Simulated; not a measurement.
# Tl2Se4Nb2, PBE: a self-consistent calculation at fixed positions

Program: an electronic-structure code (development build), plane waves with its own PAW datasets. The cell is a known structure type with other elements put in, then strained and with its atoms displaced. It was generated, and needn't be a real material.

## Input

Lengths are in Å, energies in eV and positions fractional. Keys for the starting density, mixing and convergence are left out.

```yaml
crystal:
  lattice:
    - [-0.074498, -0.084286, 6.021161]
    - [4.201485, -4.229833, 3.016872]
    - [3.977285, 3.931135, -3.112642]
  atoms:
    - { symbol: Tl, position: [0.2832, 0.002464, 0.98486] }
    - { symbol: Tl, position: [0.738983, 0.009526, 0.03969] }
    - { symbol: Se, position: [0.692388, 0.462287, 0.821377] }
    - { symbol: Se, position: [0.174442, 0.185358, 0.542289] }
    - { symbol: Se, position: [0.330586, 0.516161, 0.183245] }
    - { symbol: Se, position: [0.865394, 0.791226, 0.49921] }
    - { symbol: Nb, position: [0.748345, 0.520623, 0.511488], spin: 1, spin_axis: [0.3711, 0.2628, 0.89063] }
    - { symbol: Nb, position: [0.238439, 0.494128, 0.493515], spin: 1, spin_axis: [-0.29592, 0.10481, 0.94945] }
kpoints:
  mp_grid: { grid: [4, 3, 3], shift: [0.0, 0.5, 0.0] }
magnetization:
  noncollinear: true
  spin_orbit: false
scf:
  occupations: { method: fermi_dirac, width: 0.1279 }
hamiltonian:
  pseudopotentials: { kind: paw }
  xc: pbe
basis:
  ecutwfc: 420
```

## Result

- Free energy: -53869.8629 eV per cell, -6733.7329 eV per atom (its zero depends on the PAW datasets)
- Energy extrapolated to zero smearing: -53869.7230 eV per cell
- Valence electrons: 116
- k-points at the start of the run: 19
- Spin: spinor wavefunctions, with every site's spin moment under 0.01 μB

Electrons near each atom are the smooth valence density's integral over a sphere (radii in Å: Tl 1.40, Se 1.40, Nb 1.40). The spheres may overlap, only waves up to 11 Å⁻¹ are summed, and the values aren't ionic charges.

| Atom | Electrons |
|---|---|
| Tl 1 | 11.28 |
| Tl 2 | 11.28 |
| Se 3 | 15.32 |
| Se 4 | 15.27 |
| Se 5 | 15.33 |
| Se 6 | 15.59 |
| Nb 7 | 11.93 |
| Nb 8 | 11.91 |

Long-wave Fourier components of the smooth valence density, as its integral over the cell times exp(-iG·r), in electrons:

| h k l | d, Å | Re | Im |
|---|---|---|---|
| 0 1 0 | 5.958 | -18.8 | -1.06 |
| 0 0 1 | 5.533 | -16.3 | 2.20 |
| 1 0 -1 | 4.904 | -6.28 | -1.14 |
| 1 1 -1 | 4.890 | -5.23 | 1.07 |
| 1 1 0 | 4.785 | -5.22 | 1.02 |
| 1 0 0 | 4.757 | 1.73 | -0.86 |
| 0 1 1 | 4.080 | 23.5 | -3.17 |
| 0 1 -1 | 4.029 | 9.54 | -3.31 |
| 1 -1 -1 | 3.200 | -44.4 | 3.25 |
| 1 2 -1 | 3.188 | 24.2 | 4.36 |
| 1 2 0 | 3.170 | -35.8 | -1.45 |
| 1 -1 0 | 3.146 | 25.5 | -4.98 |
| 1 0 -2 | 3.096 | 30.6 | 0.78 |
| 1 1 -2 | 3.081 | -36.2 | -2.46 |

This state isn't known to be the ground state.
